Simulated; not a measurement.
# ClLuO4Bi2, PBE: a self-consistent calculation at fixed positions

Program: an electronic-structure code (development build), plane waves with its own PAW datasets. The cell is strained, with displaced atoms. It was generated, and needn't be a real material.

## Input

Lengths are in Å, energies in eV and positions fractional. Keys for the starting density, mixing and convergence are left out.

```yaml
crystal:
  lattice:
    - [3.818863, 0.015969, -0.028713]
    - [0.015969, 3.7888, 0.023967]
    - [-0.066509, 0.055516, 8.888312]
  atoms:
    - { symbol: Cl, position: [0.009209, 0.007774, 0.489982] }
    - { symbol: Lu, position: [0.021203, 0.989996, 0.006011] }
    - { symbol: O, position: [0.49119, 0.006542, 0.866781] }
    - { symbol: O, position: [0.98871, 0.515056, 0.858984] }
    - { symbol: O, position: [0.492638, 0.001374, 0.15689] }
    - { symbol: O, position: [0.991745, 0.499559, 0.150698] }
    - { symbol: Bi, position: [0.508942, 0.489985, 0.722093] }
    - { symbol: Bi, position: [0.510113, 0.502412, 0.280572] }
kpoints:
  mp_grid: { grid: [5, 5, 2], shift: [0.5, 0.0, 0.0] }
magnetization:
  spin_polarized: false
scf:
  occupations: { method: fermi_dirac }
  lower_state_search: "off"
hamiltonian:
  pseudopotentials: { kind: paw }
  xc: pbe
basis:
  ecutwfc: 420
```

## Result

- Free energy: -42880.3831 eV per cell, -5360.0479 eV per atom (its zero depends on the PAW datasets)
- Energy extrapolated to zero smearing: -42880.3831 eV per cell
- Valence electrons: 86
- k-points at the start of the run: 26
- Spin: not polarised

Electrons near each atom are the smooth valence density's integral over a sphere (radii in Å: Cl 1.28, Lu 1.40, O 0.95, Bi 1.40). The spheres may overlap, only waves up to 11 Å⁻¹ are summed, and the values aren't ionic charges.

| Atom | Electrons |
|---|---|
| Cl 1 | 6.20 |
| Lu 2 | 23.11 |
| O 3 | 5.70 |
| O 4 | 5.70 |
| O 5 | 5.74 |
| O 6 | 5.73 |
| Bi 7 | 12.70 |
| Bi 8 | 12.80 |

Long-wave Fourier components of the smooth valence density, as its integral over the cell times exp(-iG·r), in electrons:

| h k l | d, Å | Re | Im |
|---|---|---|---|
| 0 0 1 | 8.887 | 26.4 | -2.03 |
| 0 0 2 | 4.444 | 0.27 | 0.04 |
| 1 0 0 | 3.818 | 4.60 | -1.59 |
| 0 1 0 | 3.788 | 4.76 | 0.75 |
| 1 0 -1 | 3.528 | 17.8 | -1.63 |
| 0 1 1 | 3.501 | 18.3 | 0.34 |
| 1 0 1 | 3.489 | 17.5 | -3.06 |
| 0 1 -1 | 3.469 | 17.3 | 2.79 |
| 0 0 3 | 2.962 | 5.40 | -0.20 |
| 1 0 -2 | 2.918 | 34.4 | -1.98 |
| 0 1 2 | 2.901 | 34.0 | 0.26 |
| 1 0 2 | 2.875 | 33.5 | -4.54 |
| 0 1 -2 | 2.865 | 34.3 | 2.07 |
| 1 1 0 | 2.701 | 16.2 | -2.30 |

This state isn't known to be the ground state.
